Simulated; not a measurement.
# Th, r2SCAN: a self-consistent calculation at fixed positions

Program: an electronic-structure code (development build), plane waves with its own PAW datasets. The system is an isolated atom, molecule or cluster in a periodic box.

## Input

Lengths are in Å, energies in eV and positions fractional. Keys for the starting density, mixing and convergence are left out.

```yaml
crystal:
  lattice:
    - [9.560988, 0.0, 0.0]
    - [0.0, 9.560988, 0.0]
    - [0.0, 0.0, 9.560988]
  atoms:
    - { symbol: Th, position: [0.5, 0.5, 0.5], spin: 2.0 }
kpoints:
  mp_grid: { grid: [1, 1, 1], shift: [0.0, 0.0, 0.0] }
magnetization:
  spin_polarized: true
scf:
  occupations: { method: fermi_dirac }
hamiltonian:
  pseudopotentials: { kind: paw }
  xc: r2scan
basis:
  ecutwfc: 500
```

## Result

- Free energy: -13238.6746 eV per cell, -13238.6746 eV per atom (its zero depends on the PAW datasets)
- Energy extrapolated to zero smearing: -13238.6564 eV per cell
- Valence electrons: 12
- k-points at the start of the run: 1 (the crystal's symmetry wasn't imposed)
- Spin: collinear
- Total spin moment of the cell: about 2.0 μB

Electrons near each atom are the smooth valence density's integral over a sphere (radii in Å: Th 1.40). The spheres may overlap, only waves up to 11 Å⁻¹ are summed, and the values aren't ionic charges. The spin moments are the program's own, from other spheres that don't overlap.

| Atom | Electrons | Spin moment, μB |
|---|---|---|
| Th 1 | 8.41 | 1.99 |

Long-wave Fourier components of the smooth valence density, as its integral over the cell times exp(-iG·r), in electrons:

| h k l | d, Å | Re | Im |
|---|---|---|---|
| 0 0 1 | 9.561 | -10.4 | 0.00 |
| 0 1 0 | 9.561 | -10.4 | 0.00 |
| 1 0 0 | 9.561 | -10.4 | -0.01 |
| 0 1 1 | 6.761 | 9.12 | 0.00 |
| 0 1 -1 | 6.761 | 9.12 | 0.00 |
| 1 0 1 | 6.761 | 9.11 | 0.00 |
| 1 0 -1 | 6.761 | 9.12 | 0.01 |
| 1 1 0 | 6.761 | 9.12 | 0.01 |
| 1 -1 0 | 6.761 | 9.11 | 0.00 |
| 1 1 1 | 5.520 | -8.01 | 0.01 |
| 1 1 -1 | 5.520 | -8.02 | 0.01 |
| 1 -1 1 | 5.520 | -8.11 | 0.00 |
| 1 -1 -1 | 5.520 | -8.01 | 0.01 |
| 0 0 2 | 4.780 | 7.24 | -0.02 |

This state isn't known to be the ground state.
